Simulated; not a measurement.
# Si2SrPd2, a composed functional: a self-consistent calculation at fixed positions

Program: an electronic-structure code (development build), plane waves with its own PAW datasets. The cell is a slab in vacuum. It was generated, and needn't be a real material.

## Input

Lengths are in Å, energies in eV and positions fractional. Keys for the starting density, mixing and convergence are left out.

```yaml
crystal:
  lattice:
    - [5.828496, 0.0, 0.0]
    - [1.596387, -4.016283, 0.0]
    - [0.0, 0.0, 13.324838]
  atoms:
    - { symbol: Si, position: [0.521744, 0.243464, 0.256113] }
    - { symbol: Si, position: [0.784561, 0.603236, 0.04453] }
    - { symbol: Sr, position: [0.147474, 0.920409, 0.149694] }
    - { symbol: Pd, position: [0.579877, 0.235079, 0.073171] }
    - { symbol: Pd, position: [0.75606, 0.621654, 0.210946] }
kpoints:
  mp_grid: { grid: [4, 5, 1], shift: [0.0, 0.5, 0.0] }
magnetization:
  spin_polarized: false
scf:
  occupations: { method: cold, width: 0.0716 }
  lower_state_search: "off"
hamiltonian:
  pseudopotentials: { kind: paw }
  xc: { exchange: { slater: 0.33, b88: 0.67 }, correlation: lda }
basis:
  ecutwfc: 420
```

## Result

- Free energy: -18779.7436 eV per cell, -3755.9487 eV per atom (its zero depends on the PAW datasets)
- Energy extrapolated to zero smearing: -18779.7424 eV per cell
- Valence electrons: 54
- k-points at the start of the run: 11
- Spin: not polarised

Electrons near each atom are the smooth valence density's integral over a sphere (radii in Å: Si 1.40, Sr 1.40, Pd 1.40). The spheres may overlap, only waves up to 11 Å⁻¹ are summed, and the values aren't ionic charges.

| Atom | Electrons |
|---|---|
| Si 1 | 3.10 |
| Si 2 | 3.46 |
| Sr 3 | 8.04 |
| Pd 4 | 17.39 |
| Pd 5 | 17.44 |

Long-wave Fourier components of the smooth valence density, as its integral over the cell times exp(-iG·r), in electrons:

| h k l | d, Å | Re | Im |
|---|---|---|---|
| 0 0 1 | 13.325 | 29.0 | -37.2 |
| 0 0 2 | 6.662 | -7.47 | -29.9 |
| 1 0 0 | 5.416 | -10.7 | 20.2 |
| 1 0 1 | 5.018 | 5.80 | 13.6 |
| 1 0 -1 | 5.018 | -23.2 | 5.04 |
| 0 0 3 | 4.442 | -11.8 | -5.12 |
| 1 0 2 | 4.203 | 1.68 | 0.27 |
| 1 0 -2 | 4.203 | -15.2 | -11.1 |
| 0 1 0 | 4.016 | -5.03 | -2.14 |
| 1 1 0 | 4.012 | -0.32 | 1.32 |
| 0 1 1 | 3.845 | 4.21 | -1.89 |
| 0 1 -1 | 3.845 | -3.54 | -12.4 |
| 1 1 1 | 3.842 | 0.18 | 9.40 |
| 1 1 -1 | 3.842 | 8.40 | 3.28 |

This state isn't known to be the ground state.
